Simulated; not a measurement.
# Ni2O8S2, PBE: a self-consistent calculation at fixed positions

Program: an electronic-structure code (development build), plane waves with its own PAW datasets. The cell is strained, with displaced atoms. It was generated, and needn't be a real material.

## Input

Lengths are in Å, energies in eV and positions fractional. Keys for the starting density, mixing and convergence are left out.

```yaml
crystal:
  lattice:
    - [2.632678, 3.871656, -0.156862]
    - [2.630086, -3.869952, -0.07673]
    - [0.287198, 0.064763, -6.640168]
  atoms:
    - { symbol: Ni, position: [0.003771, 0.01991, 0.98973] }
    - { symbol: Ni, position: [0.016222, 0.003227, 0.503546] }
    - { symbol: O, position: [0.234105, 0.720978, 0.979317] }
    - { symbol: O, position: [0.731039, 0.243228, 0.488564] }
    - { symbol: O, position: [0.765549, 0.238123, 0.999961] }
    - { symbol: O, position: [0.227323, 0.76802, 0.505618] }
    - { symbol: S, position: [0.328706, 0.625091, 0.759393] }
    - { symbol: S, position: [0.623653, 0.320673, 0.235934] }
    - { symbol: O, position: [0.70661, 0.773358, 0.753417] }
    - { symbol: O, position: [0.268689, 0.221405, 0.250681] }
    - { symbol: O, position: [0.777118, 0.726546, 0.244016] }
    - { symbol: O, position: [0.24011, 0.316915, 0.752027] }
kpoints:
  mp_grid: { grid: [4, 4, 3], shift: [0.5, 0.5, 0.0] }
magnetization:
  spin_polarized: false
scf:
  occupations: { method: fermi_dirac }
  lower_state_search: "off"
hamiltonian:
  pseudopotentials: { kind: paw }
  xc: pbe
basis:
  ecutwfc: 420
```

## Result

- Free energy: -18008.1718 eV per cell, -1500.6810 eV per atom (its zero depends on the PAW datasets)
- Energy extrapolated to zero smearing: -18008.0536 eV per cell
- Valence electrons: 96
- k-points at the start of the run: 24
- Spin: not polarised

Electrons near each atom are the smooth valence density's integral over a sphere (radii in Å: Ni 1.38, O 0.95, S 1.32). The spheres may overlap, only waves up to 11 Å⁻¹ are summed, and the values aren't ionic charges.

| Atom | Electrons |
|---|---|
| Ni 1 | 17.93 |
| Ni 2 | 18.03 |
| O 3 | 5.70 |
| O 4 | 5.49 |
| O 5 | 5.63 |
| O 6 | 5.56 |
| S 7 | 8.35 |
| S 8 | 6.69 |
| O 9 | 5.71 |
| O 10 | 5.80 |
| O 11 | 5.56 |
| O 12 | 6.12 |

Long-wave Fourier components of the smooth valence density, as its integral over the cell times exp(-iG·r), in electrons:

| h k l | d, Å | Re | Im |
|---|---|---|---|
| 0 0 1 | 6.620 | 0.99 | 1.96 |
| 0 1 0 | 4.345 | 25.5 | -2.42 |
| 1 0 0 | 4.342 | 26.6 | -2.68 |
| 1 -1 0 | 3.870 | 26.2 | 1.30 |
| 1 0 1 | 3.779 | 6.89 | 2.28 |
| 0 1 1 | 3.739 | -7.97 | -2.61 |
| 0 1 -1 | 3.535 | 4.31 | -0.39 |
| 1 0 -1 | 3.499 | -5.13 | 0.66 |
| 1 -1 1 | 3.371 | -12.0 | 5.74 |
| 1 -1 -1 | 3.312 | 12.0 | 4.85 |
| 0 0 2 | 3.310 | 22.7 | 2.60 |
| 1 0 2 | 2.745 | 30.3 | 0.21 |
| 0 1 2 | 2.714 | 28.6 | -1.11 |
| 1 1 0 | 2.624 | 27.9 | 0.24 |

This state isn't known to be the ground state.
